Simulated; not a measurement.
# Pb4Ce2, revPBE: a self-consistent calculation at fixed positions

Program: an electronic-structure code (development build), plane waves with its own PAW datasets. The cell is a known structure type with other elements put in, at an estimated volume. It was generated, and needn't be a real material.

## Input

Lengths are in Å, energies in eV and positions fractional. Keys for the starting density, mixing and convergence are left out.

```yaml
crystal:
  lattice:
    - [0.0, 4.636292, 4.636292]
    - [4.636292, 0.0, 4.636292]
    - [4.636292, 4.636292, 0.0]
  atoms:
    - { symbol: Pb, position: [0.625, 0.625, 0.625] }
    - { symbol: Pb, position: [0.125, 0.625, 0.625] }
    - { symbol: Pb, position: [0.625, 0.625, 0.125] }
    - { symbol: Pb, position: [0.625, 0.125, 0.625] }
    - { symbol: Ce, position: [0.0, 0.0, 0.0] }
    - { symbol: Ce, position: [0.25, 0.25, 0.25] }
kpoints:
  mp_grid: { grid: [4, 4, 4], shift: [0.0, 0.0, 0.0] }
magnetization:
  spin_polarized: false
scf:
  occupations: { method: cold, width: 0.0107 }
  lower_state_search: "off"
hamiltonian:
  pseudopotentials: { kind: paw }
  xc: revpbe
basis:
  ecutwfc: 420
```

## Result

- Free energy: -60834.4873 eV per cell, -10139.0812 eV per atom (its zero depends on the PAW datasets)
- Energy extrapolated to zero smearing: -60834.4868 eV per cell
- Valence electrons: 80
- k-points at the start of the run: 8
- Spin: not polarised

Electrons near each atom are the smooth valence density's integral over a sphere (radii in Å: Pb 1.40, Ce 1.40). The spheres may overlap, only waves up to 11 Å⁻¹ are summed, and the values aren't ionic charges.

| Atom | Electrons |
|---|---|
| Pb 1 | 12.04 |
| Pb 2 | 12.04 |
| Pb 3 | 12.04 |
| Pb 4 | 12.04 |
| Ce 5 | 9.23 |
| Ce 6 | 9.23 |

Long-wave Fourier components of the smooth valence density, as its integral over the cell times exp(-iG·r), in electrons:

| h k l | d, Å | Re | Im |
|---|---|---|---|
| 0 0 1 | 5.354 | -7.38 | 7.38 |
| 0 1 0 | 5.354 | -7.38 | 7.38 |
| 1 0 0 | 5.354 | -7.38 | 7.38 |
| 1 1 1 | 5.354 | -7.38 | -7.38 |
| 0 1 -1 | 3.278 | 10.3 | 0.00 |
| 1 0 -1 | 3.278 | 10.3 | 0.00 |
| 1 1 2 | 3.278 | 10.3 | 0.00 |
| 1 2 1 | 3.278 | 10.3 | 0.00 |
| 1 -1 0 | 3.278 | 10.3 | 0.00 |
| 2 1 1 | 3.278 | 10.3 | 0.00 |
| 0 1 2 | 2.796 | 13.9 | 13.9 |
| 0 2 1 | 2.796 | 13.9 | 13.9 |
| 1 0 2 | 2.796 | 13.9 | 13.9 |
| 1 1 -1 | 2.796 | 13.9 | -13.9 |

This state isn't known to be the ground state.
